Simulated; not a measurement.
# SbCs3Sn, PBE: a self-consistent calculation at fixed positions

Program: an electronic-structure code (development build), plane waves with its own PAW datasets. The cell is a known structure type with other elements put in, at an estimated volume. It was generated, and needn't be a real material.

## Input

Lengths are in Å, energies in eV and positions fractional. Keys for the starting density, mixing and convergence are left out.

```yaml
crystal:
  lattice:
    - [6.141321, 0.0, 0.0]
    - [0.0, 6.141321, 0.0]
    - [0.0, 0.0, 6.141321]
  atoms:
    - { symbol: Sb, position: [0.0, 0.0, 0.0] }
    - { symbol: Cs, position: [0.0, 0.5, 0.5] }
    - { symbol: Cs, position: [0.5, 0.0, 0.5] }
    - { symbol: Cs, position: [0.5, 0.5, 0.0] }
    - { symbol: Sn, position: [0.5, 0.5, 0.5] }
kpoints:
  mp_grid: { grid: [3, 3, 3], shift: [0.0, 0.0, 0.0] }
magnetization:
  spin_polarized: false
scf:
  occupations: { method: fermi_dirac }
  lower_state_search: "off"
hamiltonian:
  pseudopotentials: { kind: paw }
  xc: pbe
basis:
  ecutwfc: 420
```

## Result

- Free energy: -29517.8921 eV per cell, -5903.5784 eV per atom (its zero depends on the PAW datasets)
- Energy extrapolated to zero smearing: -29517.7146 eV per cell
- Valence electrons: 56
- k-points at the start of the run: 4
- Spin: not polarised

Electrons near each atom are the smooth valence density's integral over a sphere (radii in Å: Sb 1.40, Cs 1.40, Sn 1.40). The spheres may overlap, only waves up to 11 Å⁻¹ are summed, and the values aren't ionic charges.

| Atom | Electrons |
|---|---|
| Sb 1 | 12.95 |
| Cs 2 | 6.73 |
| Cs 3 | 6.73 |
| Cs 4 | 6.73 |
| Sn 5 | 12.45 |

Long-wave Fourier components of the smooth valence density, as its integral over the cell times exp(-iG·r), in electrons:

| h k l | d, Å | Re | Im |
|---|---|---|---|
| 0 0 1 | 6.141 | -5.65 | 0.00 |
| 0 1 0 | 6.141 | -5.65 | 0.00 |
| 1 0 0 | 6.141 | -5.65 | 0.00 |
| 0 1 1 | 4.343 | 17.0 | 0.00 |
| 0 1 -1 | 4.343 | 17.0 | 0.00 |
| 1 0 1 | 4.343 | 17.0 | 0.00 |
| 1 0 -1 | 4.343 | 17.0 | 0.00 |
| 1 1 0 | 4.343 | 17.0 | 0.00 |
| 1 -1 0 | 4.343 | 17.0 | 0.00 |
| 1 1 1 | 3.546 | 12.6 | 0.00 |
| 1 1 -1 | 3.546 | 12.6 | 0.00 |
| 1 -1 1 | 3.546 | 12.6 | 0.00 |
| 1 -1 -1 | 3.546 | 12.6 | 0.00 |
| 0 0 2 | 3.071 | 26.6 | 0.00 |

This state isn't known to be the ground state.
